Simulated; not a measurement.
# Pr3Cu3Rh3, PBE: a self-consistent calculation at fixed positions

Program: an electronic-structure code (development build), plane waves with its own PAW datasets. The cell is a known structure type with other elements put in, then strained and with its atoms displaced. It was generated, and needn't be a real material.

## Input

Lengths are in Å, energies in eV and positions fractional. Keys for the starting density, mixing and convergence are left out.

```yaml
crystal:
  lattice:
    - [7.282046, -0.181636, -0.056141]
    - [-3.798325, 6.585654, -0.073746]
    - [-0.030793, -0.064486, 4.02161]
  atoms:
    - { symbol: Pr, position: [0.587063, 0.990693, 0.997336] }
    - { symbol: Pr, position: [0.41784, 0.416009, 0.998169] }
    - { symbol: Pr, position: [0.005095, 0.582641, 0.000349] }
    - { symbol: Cu, position: [0.242122, 0.99942, 0.503395] }
    - { symbol: Cu, position: [0.763822, 0.758582, 0.487273] }
    - { symbol: Cu, position: [0.012063, 0.249641, 0.50358] }
    - { symbol: Rh, position: [0.997504, 0.99238, 0.013895] }
    - { symbol: Rh, position: [0.672297, 0.342427, 0.498884] }
    - { symbol: Rh, position: [0.326603, 0.66543, 0.502174] }
kpoints:
  mp_grid: { grid: [3, 3, 5], shift: [0.0, 0.5, 0.0] }
magnetization:
  spin_polarized: true
scf:
  occupations: { method: gaussian, width: 0.0129 }
hamiltonian:
  pseudopotentials: { kind: paw }
  xc: pbe
basis:
  ecutwfc: 420
```

## Result

- Free energy: -59890.8430 eV per cell, -6654.5381 eV per atom (its zero depends on the PAW datasets)
- Energy extrapolated to zero smearing: -59890.8419 eV per cell
- Valence electrons: 147
- k-points at the start of the run: 23
- Spin: collinear
- Total spin moment of the cell: about 6.2 μB

Electrons near each atom are the smooth valence density's integral over a sphere (radii in Å: Pr 1.40, Cu 1.40, Rh 1.40). The spheres may overlap, only waves up to 11 Å⁻¹ are summed, and the values aren't ionic charges. The spin moments are the program's own, from other spheres that don't overlap.

| Atom | Electrons | Spin moment, μB |
|---|---|---|
| Pr 1 | 10.42 | 2.04 |
| Pr 2 | 10.43 | 2.04 |
| Pr 3 | 10.48 | 1.98 |
| Cu 4 | 18.34 | 0.00 |
| Cu 5 | 18.37 | 0.00 |
| Cu 6 | 18.33 | 0.00 |
| Rh 7 | 16.16 | -0.12 |
| Rh 8 | 16.20 | -0.16 |
| Rh 9 | 16.25 | -0.15 |

Long-wave Fourier components of the smooth valence density, as its integral over the cell times exp(-iG·r), in electrons:

| h k l | d, Å | Re | Im |
|---|---|---|---|
| 0 1 0 | 6.486 | 10.2 | 1.72 |
| 1 -1 0 | 6.484 | 12.4 | -0.61 |
| 1 0 0 | 6.215 | 13.6 | -1.25 |
| 0 0 1 | 4.020 | -38.3 | -1.43 |
| 1 -2 0 | 3.801 | 14.8 | -15.6 |
| 1 1 0 | 3.639 | 12.3 | -15.8 |
| 2 -1 0 | 3.637 | 15.9 | 17.2 |
| 0 1 -1 | 3.467 | 1.87 | 1.38 |
| 1 0 -1 | 3.422 | -1.10 | 2.44 |
| 1 -1 1 | 3.418 | 1.57 | -1.19 |
| 1 -1 -1 | 3.414 | 2.31 | 3.38 |
| 0 1 1 | 3.368 | 4.64 | -0.15 |
| 1 0 1 | 3.331 | 2.37 | 0.46 |
| 0 2 0 | 3.243 | -1.30 | 4.04 |

This state isn't known to be the ground state. An open f shell has many self-consistent states, and a run often ends in a higher one.
